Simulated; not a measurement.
# ErRh2Ge2, a composed functional: a self-consistent calculation at fixed positions

Program: an electronic-structure code (development build), plane waves with its own PAW datasets. The cell is a known structure type with other elements put in, then strained and with its atoms displaced. It was generated, and needn't be a real material.

## Input

Lengths are in Å, energies in eV and positions fractional. Keys for the starting density, mixing and convergence are left out.

```yaml
crystal:
  lattice:
    - [0.027148, 3.974402, 0.041981]
    - [4.016336, 0.027148, -0.02278]
    - [2.050137, 1.948446, -5.170745]
  atoms:
    - { symbol: Er, position: [0.975725, 0.942663, 0.046677] }
    - { symbol: Rh, position: [0.751932, 0.258422, 0.517126] }
    - { symbol: Rh, position: [0.226857, 0.714562, 0.53364] }
    - { symbol: Ge, position: [0.349609, 0.35013, 0.276951] }
    - { symbol: Ge, position: [0.606059, 0.675977, 0.756516] }
kpoints:
  mp_grid: { grid: [5, 5, 4], shift: [0.5, 0.0, 0.5] }
magnetization:
  spin_polarized: false
scf:
  occupations: { method: fermi_dirac }
  lower_state_search: standard
hamiltonian:
  pseudopotentials: { kind: paw }
  xc: { exchange: r2scan, correlation: pbesol }
basis:
  ecutwfc: 500
```

## Result

- Free energy: -33574.5664 eV per cell, -6714.9133 eV per atom (its zero depends on the PAW datasets)
- Energy extrapolated to zero smearing: -33574.3721 eV per cell
- Valence electrons: 84
- k-points at the start of the run: 50
- Spin: not polarised

Electrons near each atom are the smooth valence density's integral over a sphere (radii in Å: Er 1.40, Rh 1.40, Ge 1.40). The spheres may overlap, only waves up to 11 Å⁻¹ are summed, and the values aren't ionic charges.

| Atom | Electrons |
|---|---|
| Er 1 | 19.97 |
| Rh 2 | 16.80 |
| Rh 3 | 16.73 |
| Ge 4 | 13.64 |
| Ge 5 | 13.76 |

Long-wave Fourier components of the smooth valence density, as its integral over the cell times exp(-iG·r), in electrons:

| h k l | d, Å | Re | Im |
|---|---|---|---|
| 0 0 1 | 5.179 | -12.2 | -0.65 |
| 0 1 1 | 3.759 | 1.11 | 4.29 |
| 1 0 0 | 3.736 | 3.37 | 0.53 |
| 0 1 0 | 3.730 | 0.69 | 6.45 |
| 1 0 1 | 3.684 | 0.97 | -2.72 |
| 1 1 1 | 2.844 | 11.8 | 2.33 |
| 1 -1 0 | 2.805 | 11.1 | 1.53 |
| 1 0 -1 | 2.634 | 22.8 | 8.46 |
| 0 1 2 | 2.633 | 23.0 | -6.03 |
| 0 1 -1 | 2.604 | 29.6 | 9.23 |
| 0 0 2 | 2.590 | 11.2 | -9.35 |
| 1 0 2 | 2.580 | 25.1 | -6.34 |
| 1 1 0 | 2.500 | 24.1 | 8.64 |
| 1 -1 -1 | 2.490 | 32.9 | 4.44 |

This state isn't known to be the ground state.
